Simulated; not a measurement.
# N2Er2, r2SCAN: a self-consistent calculation at fixed positions

Program: an electronic-structure code (development build), plane waves with its own PAW datasets. The cell is strained, with displaced atoms. It was generated, and needn't be a real material.

## Input

Lengths are in Å, energies in eV and positions fractional. Keys for the starting density, mixing and convergence are left out.

```yaml
crystal:
  lattice:
    - [-2.351362, -0.001355, 2.421414]
    - [2.324277, -0.001302, 2.394328]
    - [5.3e-05, 4.718902, -0.002657]
  atoms:
    - { symbol: "N", position: [0.004785, 0.007294, 0.501889] }
    - { symbol: "N", position: [0.498994, 0.530217, 0.000267] }
    - { symbol: Er, position: [0.010651, 0.004272, 0.995986], spin: 3.0 }
    - { symbol: Er, position: [0.487394, 0.488102, 0.503193], spin: -3.0 }
kpoints:
  mp_grid: { grid: [5, 5, 4], shift: [0.5, 0.5, 0.0] }
magnetization:
  spin_polarized: true
scf:
  occupations: { method: fermi_dirac, width: 0.0208 }
hamiltonian:
  pseudopotentials: { kind: paw }
  xc: r2scan
basis:
  ecutwfc: 500
```

## Result

- Free energy: -24976.5752 eV per cell, -6244.1438 eV per atom (its zero depends on the PAW datasets)
- Energy extrapolated to zero smearing: -24976.5752 eV per cell
- Valence electrons: 54
- k-points at the start of the run: 51
- Spin: collinear
- Total spin moment of the cell: about 0.0 μB

Electrons near each atom are the smooth valence density's integral over a sphere (radii in Å: N 1.02, Er 1.40). The spheres may overlap, only waves up to 11 Å⁻¹ are summed, and the values aren't ionic charges. The spin moments are the program's own, from other spheres that don't overlap.

| Atom | Electrons | Spin moment, μB |
|---|---|---|
| N 1 | 4.97 | 0.01 |
| N 2 | 4.96 | -0.01 |
| Er 3 | 20.15 | 2.95 |
| Er 4 | 20.15 | -2.96 |

Long-wave Fourier components of the smooth valence density, as the integral over the cell of the density times exp(-iG·r), in electrons:

| h k l | d, Å | Re | Im |
|---|---|---|---|
| 0 0 1 | 4.719 | 0.00 | 0.86 |
| 1 0 0 | 3.374 | 0.01 | -2.41 |
| 0 1 0 | 3.336 | 0.11 | -1.01 |
| 1 0 -1 | 2.745 | 20.4 | 0.13 |
| 1 0 1 | 2.744 | 20.5 | 0.36 |
| 0 1 -1 | 2.725 | 20.5 | 1.30 |
| 0 1 1 | 2.723 | 20.5 | 1.52 |
| 1 1 0 | 2.408 | 29.9 | -0.04 |
| 0 0 2 | 2.359 | 29.5 | 0.04 |
| 1 -1 0 | 2.338 | 29.1 | 0.18 |
| 1 1 -1 | 2.146 | 0.06 | -3.46 |
| 1 1 1 | 2.144 | 0.04 | -2.42 |
| 1 -1 -1 | 2.095 | -0.07 | -0.55 |
| 1 -1 1 | 2.095 | -0.05 | 0.46 |

This state isn't known to be the ground state. An open f shell has many self-consistent states, and a run often ends in a higher one.
